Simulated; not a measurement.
# Fe4Sb12, r2SCAN: a self-consistent calculation at fixed positions

Program: an electronic-structure code (development build), plane waves with its own PAW datasets. The cell is a known structure type with other elements put in, then strained and with its atoms displaced. It was generated, and needn't be a real material.

## Input

Lengths are in Å, energies in eV and positions fractional. Keys for the starting density, mixing and convergence are left out.

```yaml
crystal:
  lattice:
    - [-4.600929, 4.558401, 4.495605]
    - [4.54521, -4.587248, 4.468733]
    - [4.562357, 4.548676, -4.524452]
  atoms:
    - { symbol: Fe, position: [0.49504, 0.464738, 0.517364] }
    - { symbol: Fe, position: [0.990878, 0.996051, 0.520306] }
    - { symbol: Fe, position: [0.53596, 0.037149, 0.023204] }
    - { symbol: Fe, position: [0.982506, 0.516951, 0.001875] }
    - { symbol: Sb, position: [0.501835, 0.187598, 0.353337] }
    - { symbol: Sb, position: [0.841631, 0.163324, 0.700912] }
    - { symbol: Sb, position: [0.502725, 0.833499, 0.661064] }
    - { symbol: Sb, position: [0.202209, 0.864476, 0.318478] }
    - { symbol: Sb, position: [0.343641, 0.446216, 0.16311] }
    - { symbol: Sb, position: [0.627088, 0.811747, 0.14121] }
    - { symbol: Sb, position: [0.652735, 0.488394, 0.803731] }
    - { symbol: Sb, position: [0.324338, 0.163718, 0.849941] }
    - { symbol: Sb, position: [0.154768, 0.342954, 0.517092] }
    - { symbol: Sb, position: [0.139825, 0.654472, 0.824422] }
    - { symbol: Sb, position: [0.854945, 0.636084, 0.484337] }
    - { symbol: Sb, position: [0.831508, 0.292171, 0.166471] }
kpoints:
  mp_grid: { grid: [3, 3, 3], shift: [0.5, 0.5, 0.0] }
magnetization:
  spin_polarized: false
scf:
  occupations: { method: fermi_dirac }
  lower_state_search: "off"
hamiltonian:
  pseudopotentials: { kind: paw }
  xc: r2scan
basis:
  ecutwfc: 500
```

## Result

- Free energy: -95925.6379 eV per cell, -5995.3524 eV per atom (its zero depends on the PAW datasets)
- Energy extrapolated to zero smearing: -95925.4200 eV per cell
- Valence electrons: 244
- k-points at the start of the run: 14
- Spin: not polarised

Electrons near each atom are the smooth valence density's integral over a sphere (radii in Å: Fe 1.40, Sb 1.40). The spheres may overlap, only waves up to 11 Å⁻¹ are summed, and the values aren't ionic charges.

| Atom | Electrons |
|---|---|
| Fe 1 | 16.78 |
| Fe 2 | 15.90 |
| Fe 3 | 16.55 |
| Fe 4 | 16.09 |
| Sb 5 | 13.46 |
| Sb 6 | 13.19 |
| Sb 7 | 13.10 |
| Sb 8 | 13.19 |
| Sb 9 | 13.15 |
| Sb 10 | 13.08 |
| Sb 11 | 13.48 |
| Sb 12 | 13.26 |
| Sb 13 | 13.20 |
| Sb 14 | 13.19 |
| Sb 15 | 13.17 |
| Sb 16 | 13.53 |

Long-wave Fourier components of the smooth valence density, as its integral over the cell times exp(-iG·r), in electrons:

| h k l | d, Å | Re | Im |
|---|---|---|---|
| 1 -1 0 | 6.467 | -12.8 | -6.77 |
| 1 0 -1 | 6.428 | -9.17 | -3.29 |
| 0 0 1 | 6.412 | -10.7 | 4.49 |
| 0 1 -1 | 6.409 | -3.35 | 4.81 |
| 1 0 0 | 6.368 | -14.5 | 2.61 |
| 0 1 0 | 6.349 | -13.2 | -14.0 |
| 1 -1 -1 | 4.553 | -45.5 | 0.16 |
| 1 -1 1 | 4.553 | -51.8 | 7.70 |
| 1 1 -1 | 4.482 | -47.7 | -0.29 |
| 2 -1 -1 | 3.730 | -16.2 | -16.8 |
| 1 -2 1 | 3.719 | -18.6 | 1.86 |
| 2 -1 0 | 3.718 | -21.0 | -7.71 |
| 1 0 -2 | 3.717 | -10.6 | -3.86 |
| 0 1 -2 | 3.713 | -11.4 | 0.53 |

This state isn't known to be the ground state.
